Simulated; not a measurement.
# Ti2Te2Co2, r2SCAN with spin-orbit coupling: a self-consistent calculation at fixed positions

Program: an electronic-structure code (development build), plane waves with its own PAW datasets. The cell is a known structure type with other elements put in, then strained and with its atoms displaced. It was generated, and needn't be a real material.

## Input

Lengths are in Å, energies in eV and positions fractional. Keys for the starting density, mixing and convergence are left out.

```yaml
crystal:
  lattice:
    - [5.259572, 0.003032, 0.011074]
    - [0.002922, 5.058676, -0.030023]
    - [0.018678, -0.052553, 8.842476]
  atoms:
    - { symbol: Ti, position: [0.04247, 0.994666, 0.585789] }
    - { symbol: Ti, position: [0.492714, 0.480906, 0.44272] }
    - { symbol: Te, position: [0.992441, 0.015769, 0.013208] }
    - { symbol: Te, position: [0.467682, 0.493469, 0.98402] }
    - { symbol: Co, position: [0.020554, 0.52705, 0.287905] }
    - { symbol: Co, position: [0.467352, 0.008152, 0.727223] }
kpoints:
  mp_grid: { grid: [4, 4, 2], shift: [0.5, 0.5, 0.0] }
magnetization:
  noncollinear: true
  spin_orbit: true
scf:
  occupations: { method: fermi_dirac }
hamiltonian:
  pseudopotentials: { kind: paw_fr }
  xc: r2scan
basis:
  ecutwfc: 500
```

## Result

- Free energy: -29222.1185 eV per cell, -4870.3531 eV per atom (its zero depends on the PAW datasets)
- Energy extrapolated to zero smearing: -29221.9690 eV per cell
- Valence electrons: 90
- k-points at the start of the run: 16
- Spin: spinor wavefunctions, with every site's spin moment under 0.01 μB

Electrons near each atom are the smooth valence density's integral over a sphere (radii in Å: Ti 1.40, Te 1.40, Co 1.39). The spheres may overlap, only waves up to 11 Å⁻¹ are summed, and the values aren't ionic charges.

| Atom | Electrons |
|---|---|
| Ti 1 | 10.27 |
| Ti 2 | 10.20 |
| Te 3 | 13.81 |
| Te 4 | 13.81 |
| Co 5 | 15.88 |
| Co 6 | 15.96 |

Long-wave Fourier components of the smooth valence density, as its integral over the cell times exp(-iG·r), in electrons:

| h k l | d, Å | Re | Im |
|---|---|---|---|
| 0 0 1 | 8.842 | 3.53 | 2.34 |
| 1 0 0 | 5.260 | 0.10 | -10.2 |
| 0 1 0 | 5.058 | 0.22 | -0.84 |
| 1 0 1 | 4.529 | 2.41 | -21.4 |
| 1 0 -1 | 4.512 | -2.69 | 24.5 |
| 0 0 2 | 4.421 | 8.14 | 0.97 |
| 0 1 -1 | 4.413 | -0.64 | -35.4 |
| 0 1 1 | 4.368 | 4.47 | 32.4 |
| 1 1 0 | 3.648 | 10.7 | 3.40 |
| 1 -1 0 | 3.644 | 10.4 | -3.74 |
| 1 0 2 | 3.391 | -2.35 | -3.88 |
| 1 -1 1 | 3.383 | 15.6 | 7.72 |
| 1 1 -1 | 3.379 | 4.60 | 0.99 |
| 1 0 -2 | 3.377 | -0.11 | 6.60 |

A later search on this cell and these settings reached a lower state, so the state above isn't the ground state.
